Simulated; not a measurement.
# Gd2Ru4Si2Ge2, r2SCAN: a self-consistent calculation at fixed positions

Program: an electronic-structure code (development build), plane waves with its own PAW datasets. The cell is a slab in vacuum. It was generated, and needn't be a real material.

## Input

Lengths are in Å, energies in eV and positions fractional. Keys for the starting density, mixing and convergence are left out.

```yaml
crystal:
  lattice:
    - [4.075657, 0.0, 0.0]
    - [-0.028391, -7.505979, 0.0]
    - [0.0, 0.0, 14.197278]
  atoms:
    - { symbol: Gd, position: [0.603871, 0.74373, 0.28376] }
    - { symbol: Gd, position: [0.61067, 0.246266, 0.366701] }
    - { symbol: Ru, position: [0.093172, 0.437182, 0.188162] }
    - { symbol: Ru, position: [0.60617, 0.940431, 0.048302] }
    - { symbol: Ru, position: [0.600439, 0.553861, 0.044897] }
    - { symbol: Ru, position: [0.10554, 0.058441, 0.186781] }
    - { symbol: Si, position: [0.101862, 0.749178, 0.10274] }
    - { symbol: Si, position: [0.613185, 0.250766, 0.133488] }
    - { symbol: Ge, position: [0.115487, 0.990735, 0.323795] }
    - { symbol: Ge, position: [0.093836, 0.497549, 0.325464] }
kpoints:
  mp_grid: { grid: [5, 3, 1], shift: [0.5, 0.0, 0.0] }
magnetization:
  spin_polarized: false
scf:
  occupations: { method: fermi_dirac }
  lower_state_search: standard
hamiltonian:
  pseudopotentials: { kind: paw }
  xc: r2scan
basis:
  ecutwfc: 500
```

## Result

- Free energy: -52117.6960 eV per cell, -5211.7696 eV per atom (its zero depends on the PAW datasets)
- Energy extrapolated to zero smearing: -52117.4101 eV per cell
- Valence electrons: 136
- k-points at the start of the run: 8
- Spin: not polarised

Electrons near each atom are the smooth valence density's integral over a sphere (radii in Å: Gd 1.40, Ru 1.40, Si 1.40, Ge 1.40). The spheres may overlap, only waves up to 11 Å⁻¹ are summed, and the values aren't ionic charges.

| Atom | Electrons |
|---|---|
| Gd 1 | 15.88 |
| Gd 2 | 15.88 |
| Ru 3 | 15.48 |
| Ru 4 | 14.84 |
| Ru 5 | 14.81 |
| Ru 6 | 15.46 |
| Si 7 | 3.35 |
| Si 8 | 3.35 |
| Ge 9 | 13.87 |
| Ge 10 | 13.91 |

Long-wave Fourier components of the smooth valence density, as its integral over the cell times exp(-iG·r), in electrons:

| h k l | d, Å | Re | Im |
|---|---|---|---|
| 0 0 1 | 14.197 | 19.8 | -97.5 |
| 0 1 0 | 7.506 | -0.35 | -0.02 |
| 0 0 2 | 7.099 | -27.6 | 0.52 |
| 0 1 1 | 6.636 | -3.35 | 12.7 |
| 0 1 -1 | 6.636 | 3.17 | 12.7 |
| 0 1 2 | 5.157 | 6.10 | 3.29 |
| 0 1 -2 | 5.157 | -6.29 | 4.55 |
| 0 0 3 | 4.732 | 32.9 | -6.77 |
| 1 0 0 | 4.076 | -1.73 | 2.84 |
| 0 1 3 | 4.003 | -8.42 | 11.0 |
| 0 1 -3 | 4.003 | 6.46 | 12.5 |
| 1 0 1 | 3.917 | -16.6 | -3.18 |
| 1 0 -1 | 3.917 | -2.94 | 18.0 |
| 0 2 0 | 3.753 | 27.4 | 1.14 |

This state isn't known to be the ground state.
